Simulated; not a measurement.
# AgBiSe2, BLYP: a self-consistent calculation at fixed positions

Program: an electronic-structure code (development build), plane waves with its own PAW datasets. The cell is strained, with displaced atoms. It was generated, and needn't be a real material.

## Input

Lengths are in Å, energies in eV and positions fractional. Keys for the starting density, mixing and convergence are left out.

```yaml
crystal:
  lattice:
    - [1.218625, -3.886138, -0.016404]
    - [0.020714, 2.122202, -3.492467]
    - [5.660688, 3.870724, -0.03406]
  atoms:
    - { symbol: Ag, position: [0.02981, 0.041986, 0.992136] }
    - { symbol: Bi, position: [0.449715, 0.488465, 0.486071] }
    - { symbol: Se, position: [0.247514, 0.743231, 0.782812] }
    - { symbol: Se, position: [0.736432, 0.285501, 0.214382] }
kpoints:
  mp_grid: { grid: [5, 5, 3], shift: [0.0, 0.5, 0.5] }
magnetization:
  spin_polarized: false
scf:
  occupations: { method: gaussian, width: 0.0769 }
  lower_state_search: "off"
hamiltonian:
  pseudopotentials: { kind: paw }
  xc: blyp
basis:
  ecutwfc: 420
```

## Result

- Free energy: -30991.8142 eV per cell, -7747.9535 eV per atom (its zero depends on the PAW datasets)
- Energy extrapolated to zero smearing: -30991.8142 eV per cell
- Valence electrons: 66
- k-points at the start of the run: 38
- Spin: not polarised

Electrons near each atom are the smooth valence density's integral over a sphere (radii in Å: Ag 1.40, Bi 1.40, Se 1.40). The spheres may overlap, only waves up to 11 Å⁻¹ are summed, and the values aren't ionic charges.

| Atom | Electrons |
|---|---|
| Ag 1 | 18.08 |
| Bi 2 | 12.69 |
| Se 3 | 15.05 |
| Se 4 | 15.06 |

Long-wave Fourier components of the smooth valence density, as the integral over the cell of the density times exp(-iG·r), in electrons:

| h k l | d, Å | Re | Im |
|---|---|---|---|
| 0 0 1 | 6.440 | 10.8 | -0.17 |
| 0 1 0 | 3.496 | 1.28 | -3.98 |
| 1 0 0 | 3.496 | 4.24 | -5.42 |
| 1 -1 -1 | 3.466 | 3.86 | -1.16 |
| 0 1 1 | 3.352 | -1.26 | 0.39 |
| 1 0 -1 | 3.322 | -1.23 | -2.16 |
| 1 -1 0 | 3.308 | -0.77 | -0.09 |
| 0 0 2 | 3.220 | 0.72 | 2.41 |
| 1 0 1 | 2.871 | 39.5 | 2.46 |
| 0 1 -1 | 2.853 | 38.8 | -5.84 |
| 1 -1 -2 | 2.847 | 39.8 | 2.73 |
| 0 1 2 | 2.631 | -1.06 | -3.11 |
| 1 0 -2 | 2.603 | -3.31 | -4.37 |
| 1 -1 1 | 2.601 | -2.33 | -1.83 |

This state isn't known to be the ground state.
